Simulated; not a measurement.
# O8Rb4Li2V2, PBE: a self-consistent calculation at fixed positions

Program: an electronic-structure code (development build), plane waves with its own PAW datasets. The cell matches entry 1536669 of the Crystallography Open Database, at 0.981 times its volume per atom.

## Input

Lengths are in Å, energies in eV and positions fractional. Keys for the starting density, mixing and convergence are left out.

```yaml
crystal:
  lattice:
    - [5.840475, 0.0, 0.0]
    - [2.920238, -5.812162, 0.0]
    - [0.0, 0.0, -7.881015]
  atoms:
    - { symbol: O, position: [0.1191, 0.2896, 0.7183] }
    - { symbol: O, position: [0.8809, 0.7104, 0.2183] }
    - { symbol: O, position: [0.5913, 0.2896, 0.7183] }
    - { symbol: O, position: [0.4087, 0.7104, 0.2183] }
    - { symbol: Rb, position: [0.395, 0.21, 0.0512] }
    - { symbol: Rb, position: [0.605, 0.79, 0.5512] }
    - { symbol: O, position: [0.366, 0.268, 0.4113] }
    - { symbol: O, position: [0.634, 0.732, 0.9113] }
    - { symbol: Li, position: [0.8011, 0.3978, 0.8284] }
    - { symbol: Li, position: [0.1989, 0.6022, 0.3284] }
    - { symbol: O, position: [0.165, 0.67, 0.5764] }
    - { symbol: O, position: [0.835, 0.33, 0.0764] }
    - { symbol: Rb, position: [0.9383, 0.1234, 0.4068] }
    - { symbol: Rb, position: [0.0617, 0.8766, 0.9068] }
    - { symbol: V, position: [0.3095, 0.381, 0.6106] }
    - { symbol: V, position: [0.6905, 0.619, 0.1106] }
kpoints:
  mp_grid: { grid: [4, 3, 3], shift: [0.5, 0.5, 0.0] }
magnetization:
  spin_polarized: false
scf:
  occupations: { method: cold, width: 0.0506 }
  lower_state_search: "off"
hamiltonian:
  pseudopotentials: { kind: paw }
  xc: pbe
basis:
  ecutwfc: 420
```

## Result

- Free energy: -23859.2647 eV per cell, -1491.2040 eV per atom (its zero depends on the PAW datasets)
- Energy extrapolated to zero smearing: -23859.2647 eV per cell
- Valence electrons: 116
- k-points at the start of the run: 12
- Spin: not polarised

Electrons near each atom are the smooth valence density's integral over a sphere (radii in Å: O 0.95, Rb 1.40, Li 1.40, V 1.40). The spheres may overlap, only waves up to 11 Å⁻¹ are summed, and the values aren't ionic charges.

| Atom | Electrons |
|---|---|
| O 1 | 5.72 |
| O 2 | 5.72 |
| O 3 | 5.72 |
| O 4 | 5.72 |
| Rb 5 | 7.48 |
| Rb 6 | 7.48 |
| O 7 | 5.71 |
| O 8 | 5.71 |
| Li 9 | 3.84 |
| Li 10 | 3.84 |
| O 11 | 5.73 |
| O 12 | 5.73 |
| Rb 13 | 7.47 |
| Rb 14 | 7.47 |
| V 15 | 15.06 |
| V 16 | 15.06 |

Long-wave Fourier components of the smooth valence density, as its integral over the cell times exp(-iG·r), in electrons:

| h k l | d, Å | Re | Im |
|---|---|---|---|
| 0 1 0 | 5.812 | -19.1 | 0.00 |
| 1 0 0 | 5.219 | -7.50 | 0.00 |
| 1 1 0 | 5.219 | -7.50 | 0.00 |
| 0 1 1 | 4.678 | 13.4 | 10.2 |
| 0 1 -1 | 4.678 | -13.4 | 10.2 |
| 1 0 1 | 4.351 | 9.86 | 21.0 |
| 1 0 -1 | 4.351 | -9.86 | 21.0 |
| 1 1 1 | 4.351 | -9.86 | -21.0 |
| 1 1 -1 | 4.351 | 9.86 | -21.0 |
| 0 0 2 | 3.941 | 5.52 | -19.0 |
| 0 1 2 | 3.262 | 5.11 | 19.2 |
| 0 1 -2 | 3.262 | 5.11 | -19.2 |
| 1 -1 0 | 3.229 | 19.3 | 0.00 |
| 1 2 0 | 3.229 | 19.3 | 0.00 |

This state isn't known to be the ground state.
